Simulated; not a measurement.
# Cu2O4H4, r2SCAN: a self-consistent calculation at fixed positions

Program: an electronic-structure code (development build), plane waves with its own PAW datasets. The cell is disordered. It was generated, and needn't be a real material.

## Input

Lengths are in Å, energies in eV and positions fractional. Keys for the starting density, mixing and convergence are left out.

```yaml
crystal:
  lattice:
    - [4.998134, 0.050522, -0.57427]
    - [0.340503, 4.678219, 0.356703]
    - [0.840321, 0.586345, 3.841211]
  atoms:
    - { symbol: Cu, position: [0.28527, 0.073697, 0.626379] }
    - { symbol: Cu, position: [0.930374, 0.738696, 0.200017] }
    - { symbol: O, position: [0.682033, 0.205735, 0.22541] }
    - { symbol: O, position: [0.393686, 0.546391, 0.863209] }
    - { symbol: O, position: [0.416156, 0.715428, 0.265615] }
    - { symbol: O, position: [0.783721, 0.475477, 0.789964] }
    - { symbol: H, position: [0.573297, 0.420898, 0.509977] }
    - { symbol: H, position: [0.657164, 0.055902, 0.882594] }
    - { symbol: H, position: [0.893073, 0.281257, 0.491467] }
    - { symbol: H, position: [0.989722, 0.211858, 0.011185] }
kpoints:
  mp_grid: { grid: [4, 4, 5], shift: [0.5, 0.0, 0.0] }
magnetization:
  spin_polarized: false
scf:
  occupations: { method: gaussian, width: 0.0526 }
  lower_state_search: "off"
hamiltonian:
  pseudopotentials: { kind: paw }
  xc: r2scan
basis:
  ecutwfc: 500
```

## Result

- Free energy: -15579.2128 eV per cell, -1557.9213 eV per atom (its zero depends on the PAW datasets)
- Energy extrapolated to zero smearing: -15579.2127 eV per cell
- Valence electrons: 66
- k-points at the start of the run: 40
- Spin: not polarised

Electrons near each atom are the smooth valence density's integral over a sphere (radii in Å: Cu 1.40, O 0.95, H 0.66). The spheres may overlap, only waves up to 11 Å⁻¹ are summed, and the values aren't ionic charges.

| Atom | Electrons |
|---|---|
| Cu 1 | 17.94 |
| Cu 2 | 17.92 |
| O 3 | 5.39 |
| O 4 | 5.27 |
| O 5 | 5.31 |
| O 6 | 5.36 |
| H 7 | 0.42 |
| H 8 | 0.43 |
| H 9 | 0.46 |
| H 10 | 0.45 |

Long-wave Fourier components of the smooth valence density, as the integral over the cell of the density times exp(-iG·r), in electrons:

| h k l | d, Å | Re | Im |
|---|---|---|---|
| 1 0 0 | 4.999 | 1.96 | -3.78 |
| 0 1 0 | 4.566 | 3.95 | 7.93 |
| 0 0 1 | 3.849 | -1.64 | -4.65 |
| 1 1 0 | 3.461 | -5.47 | -2.33 |
| 0 1 1 | 3.346 | 6.74 | 12.0 |
| 1 -1 0 | 3.289 | 3.53 | -24.6 |
| 1 0 1 | 3.186 | 20.6 | 0.60 |
| 1 1 1 | 2.938 | 28.3 | 9.41 |
| 1 0 -1 | 2.930 | -10.5 | 22.6 |
| 0 1 -1 | 2.658 | -28.4 | 5.19 |
| 1 -1 -1 | 2.646 | -1.65 | 3.90 |
| 2 0 0 | 2.499 | -6.08 | 21.3 |
| 1 -1 1 | 2.376 | 1.07 | 8.77 |
| 1 1 -1 | 2.318 | -14.0 | 13.8 |

This state isn't known to be the ground state.
